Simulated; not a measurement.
# H2Fe2Dy4, r2SCAN +U: a self-consistent calculation at fixed positions

Program: an electronic-structure code (development build), plane waves with its own PAW datasets. The cell is a known structure type with other elements put in, at an estimated volume. It was generated, and needn't be a real material.

## Input

Lengths are in Å, energies in eV and positions fractional. Keys for the starting density, mixing and convergence are left out.

```yaml
crystal:
  lattice:
    - [3.9900649, 0.0, 0.0]
    - [1.99503296, -8.15616218, 0.0]
    - [0.0, 0.0, -5.04625817]
  atoms:
    - { symbol: H, position: [0.0, 0.0, 0.0] }
    - { symbol: H, position: [0.0, 0.0, 0.5] }
    - { symbol: Fe, position: [0.325, 0.35, 0.75], spin: -4.0 }
    - { symbol: Fe, position: [0.675, 0.65, 0.25], spin: -4.0 }
    - { symbol: Dy, position: [0.706, 0.588, 0.75], spin: 5.0 }
    - { symbol: Dy, position: [0.294, 0.412, 0.25], spin: 5.0 }
    - { symbol: Dy, position: [0.925, 0.15, 0.75], spin: 5.0 }
    - { symbol: Dy, position: [0.075, 0.85, 0.25], spin: 5.0 }
kpoints:
  mp_grid: { grid: [5, 3, 4], shift: [0.0, 0.0, 0.5] }
magnetization:
  spin_polarized: true
scf:
  occupations: { method: fermi_dirac, width: 0.0337 }
hamiltonian:
  pseudopotentials: { kind: paw }
  xc: r2scan
  hubbard:
    projectors: all-electron-ortho-atomic
    sites:
      - { species: Dy, l: f, u_eff: 6.69 }
      - { species: Fe, l: d, u_eff: 5.11 }
basis:
  ecutwfc: 500
```

## Result

- Free energy: -51465.6139 eV per cell, -6433.2017 eV per atom (its zero depends on the PAW datasets)
- Energy extrapolated to zero smearing: -51465.6073 eV per cell
- Valence electrons: 114
- k-points at the start of the run: 30 (the crystal's symmetry wasn't imposed)
- Spin: collinear
- Total spin moment of the cell: about 18.5 μB

Electrons near each atom are the smooth valence density's integral over a sphere (radii in Å: H 0.66, Fe 1.40, Dy 1.40). The spheres may overlap, only waves up to 11 Å⁻¹ are summed, and the values aren't ionic charges. The spin moments are the program's own, from other spheres that don't overlap.

| Atom | Electrons | Spin moment, μB |
|---|---|---|
| H 1 | 0.86 | 0.01 |
| H 2 | 0.86 | 0.01 |
| Fe 3 | 15.87 | -2.53 |
| Fe 4 | 15.87 | -2.52 |
| Dy 5 | 17.92 | 5.29 |
| Dy 6 | 17.92 | 5.28 |
| Dy 7 | 18.07 | 4.76 |
| Dy 8 | 18.08 | 4.76 |

Long-wave Fourier components of the smooth valence density, as its integral over the cell times exp(-iG·r), in electrons:

| h k l | d, Å | Re | Im |
|---|---|---|---|
| 0 1 0 | 8.156 | -25.7 | 0.00 |
| 0 1 1 | 4.291 | 30.6 | 0.00 |
| 0 1 -1 | 4.291 | -30.6 | 0.00 |
| 0 2 0 | 4.078 | -2.06 | 0.00 |
| 1 1 0 | 3.876 | 8.05 | 0.00 |
| 1 0 0 | 3.876 | 8.04 | 0.00 |
| 1 2 0 | 3.217 | 48.6 | 0.00 |
| 1 -1 0 | 3.217 | 48.6 | 0.01 |
| 0 2 1 | 3.172 | 25.3 | 0.00 |
| 0 2 -1 | 3.172 | -25.3 | 0.00 |
| 1 1 1 | 3.074 | 15.3 | 0.00 |
| 1 1 -1 | 3.074 | -15.3 | 0.00 |
| 1 0 1 | 3.074 | -15.3 | 0.00 |
| 1 0 -1 | 3.074 | 15.3 | 0.00 |

This state isn't known to be the ground state. An open f shell has many self-consistent states, and a run often ends in a higher one.
